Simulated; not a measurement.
# Cr4S8Cd2, a composed functional: a self-consistent calculation at fixed positions

Program: an electronic-structure code (development build), plane waves with its own PAW datasets. The cell is strained, with displaced atoms. It was generated, and needn't be a real material.

## Input

Lengths are in Å, energies in eV and positions fractional. Keys for the starting density, mixing and convergence are left out.

```yaml
crystal:
  lattice:
    - [0.054168, 4.82417, 5.007845]
    - [5.129472, 0.043428, 5.018585]
    - [5.178965, 4.884403, -0.006065]
  atoms:
    - { symbol: Cr, position: [0.61478, 0.626114, 0.633102] }
    - { symbol: Cr, position: [0.100561, 0.614288, 0.631989] }
    - { symbol: Cr, position: [0.632973, 0.605948, 0.127655] }
    - { symbol: Cr, position: [0.585432, 0.124122, 0.651799] }
    - { symbol: S, position: [0.388626, 0.392329, 0.406246] }
    - { symbol: S, position: [0.408166, 0.83837, 0.851977] }
    - { symbol: S, position: [0.406467, 0.37697, 0.805183] }
    - { symbol: S, position: [0.857771, 0.4395, 0.871488] }
    - { symbol: S, position: [0.841147, 0.36852, 0.391288] }
    - { symbol: S, position: [0.869861, 0.844347, 0.851463] }
    - { symbol: S, position: [0.392282, 0.823835, 0.403412] }
    - { symbol: S, position: [0.834071, 0.86412, 0.435234] }
    - { symbol: Cd, position: [0.991707, 0.04085, 0.966517] }
    - { symbol: Cd, position: [0.250454, 0.253432, 0.265375] }
kpoints:
  mp_grid: { grid: [3, 3, 3], shift: [0.5, 0.0, 0.0] }
magnetization:
  spin_polarized: false
scf:
  occupations: { method: fermi_dirac, width: 0.0473 }
  lower_state_search: "off"
hamiltonian:
  pseudopotentials: { kind: paw }
  xc:
    exchange: { pbe: { weight: 1.0, kappa: 0.724, mu: 0.1147 } }
    correlation: pbe
basis:
  ecutwfc: 420
```

## Result

- Free energy: -36744.8044 eV per cell, -2624.6289 eV per atom (its zero depends on the PAW datasets)
- Energy extrapolated to zero smearing: -36744.7155 eV per cell
- Valence electrons: 144
- k-points at the start of the run: 14
- Spin: not polarised

Electrons near each atom are the smooth valence density's integral over a sphere (radii in Å: Cr 1.40, S 1.32, Cd 1.40). The spheres may overlap, only waves up to 11 Å⁻¹ are summed, and the values aren't ionic charges.

| Atom | Electrons |
|---|---|
| Cr 1 | 13.89 |
| Cr 2 | 13.98 |
| Cr 3 | 13.72 |
| Cr 4 | 13.94 |
| S 5 | 5.61 |
| S 6 | 5.52 |
| S 7 | 5.57 |
| S 8 | 5.76 |
| S 9 | 5.44 |
| S 10 | 5.44 |
| S 11 | 5.43 |
| S 12 | 5.44 |
| Cd 13 | 18.90 |
| Cd 14 | 18.91 |

Long-wave Fourier components of the smooth valence density, as its integral over the cell times exp(-iG·r), in electrons:

| h k l | d, Å | Re | Im |
|---|---|---|---|
| 0 0 1 | 5.804 | -5.04 | 10.9 |
| 1 1 1 | 5.794 | 0.61 | -6.70 |
| 0 1 0 | 5.727 | -6.52 | -1.94 |
| 1 0 0 | 5.710 | -4.70 | 3.63 |
| 0 1 1 | 5.126 | -1.70 | 1.22 |
| 1 1 0 | 5.016 | -4.21 | -3.74 |
| 1 0 1 | 4.832 | 1.94 | 5.69 |
| 1 2 1 | 3.587 | 30.1 | 1.07 |
| 1 0 -1 | 3.583 | 30.3 | 3.41 |
| 1 1 2 | 3.553 | 30.5 | -0.05 |
| 0 1 -1 | 3.486 | 29.1 | -6.13 |
| 1 -1 0 | 3.480 | 29.6 | 0.49 |
| 2 1 1 | 3.474 | 29.8 | -2.50 |
| 0 1 2 | 3.086 | 27.2 | 30.4 |

This state isn't known to be the ground state.
